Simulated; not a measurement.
# SeSi2, a composed functional: a self-consistent calculation at fixed positions

Program: an electronic-structure code (development build), plane waves with its own PAW datasets. The cell is a known structure type with other elements put in, then strained and with its atoms displaced. It was generated, and needn't be a real material.

## Input

Lengths are in Å, energies in eV and positions fractional. Keys for the starting density, mixing and convergence are left out.

```yaml
crystal:
  lattice:
    - [1.995384, 3.411097, 0.048373]
    - [-1.932075, 3.374545, -0.028482]
    - [0.08352, 0.01248, 4.340195]
  atoms:
    - { symbol: Se, position: [0.005407, 0.972052, 0.963337] }
    - { symbol: Si, position: [0.314941, 0.407058, 0.486915] }
    - { symbol: Si, position: [0.594757, 0.782374, 0.502496] }
kpoints:
  mp_grid: { grid: [5, 5, 4], shift: [0.5, 0.5, 0.5] }
magnetization:
  spin_polarized: false
scf:
  occupations: { method: methfessel_paxton, width: 0.0222 }
  lower_state_search: "off"
hamiltonian:
  pseudopotentials: { kind: paw }
  xc: { exchange: pbe, correlation: none }
basis:
  ecutwfc: 420
```

## Result

- Free energy: -6663.4193 eV per cell, -2221.1398 eV per atom (its zero depends on the PAW datasets)
- Energy extrapolated to zero smearing: -6663.4192 eV per cell
- Valence electrons: 24
- k-points at the start of the run: 50
- Spin: not polarised

Electrons near each atom are the smooth valence density's integral over a sphere (radii in Å: Se 1.40, Si 1.40). The spheres may overlap, only waves up to 11 Å⁻¹ are summed, and the values aren't ionic charges.

| Atom | Electrons |
|---|---|
| Se 1 | 14.91 |
| Si 2 | 3.59 |
| Si 3 | 3.59 |

Long-wave Fourier components of the smooth valence density, as its integral over the cell times exp(-iG·r), in electrons:

| h k l | d, Å | Re | Im |
|---|---|---|---|
| 0 0 1 | 4.338 | 8.45 | 2.83 |
| 1 0 0 | 3.425 | 10.0 | -0.92 |
| 1 1 0 | 3.392 | 10.3 | 2.06 |
| 0 1 0 | 3.370 | 10.6 | 2.64 |
| 1 0 1 | 2.737 | 11.0 | 2.29 |
| 0 1 -1 | 2.702 | 10.6 | -0.95 |
| 1 1 1 | 2.679 | 10.1 | 3.47 |
| 1 1 -1 | 2.665 | 10.6 | -1.10 |
| 1 0 -1 | 2.642 | 10.6 | -2.38 |
| 0 1 1 | 2.623 | 9.53 | 3.69 |
| 0 0 2 | 2.169 | 8.32 | 3.87 |
| 2 1 0 | 1.975 | 7.48 | 0.82 |
| 1 -1 0 | 1.962 | 7.27 | -1.70 |
| 1 2 0 | 1.944 | 6.92 | 2.57 |

This state isn't known to be the ground state.
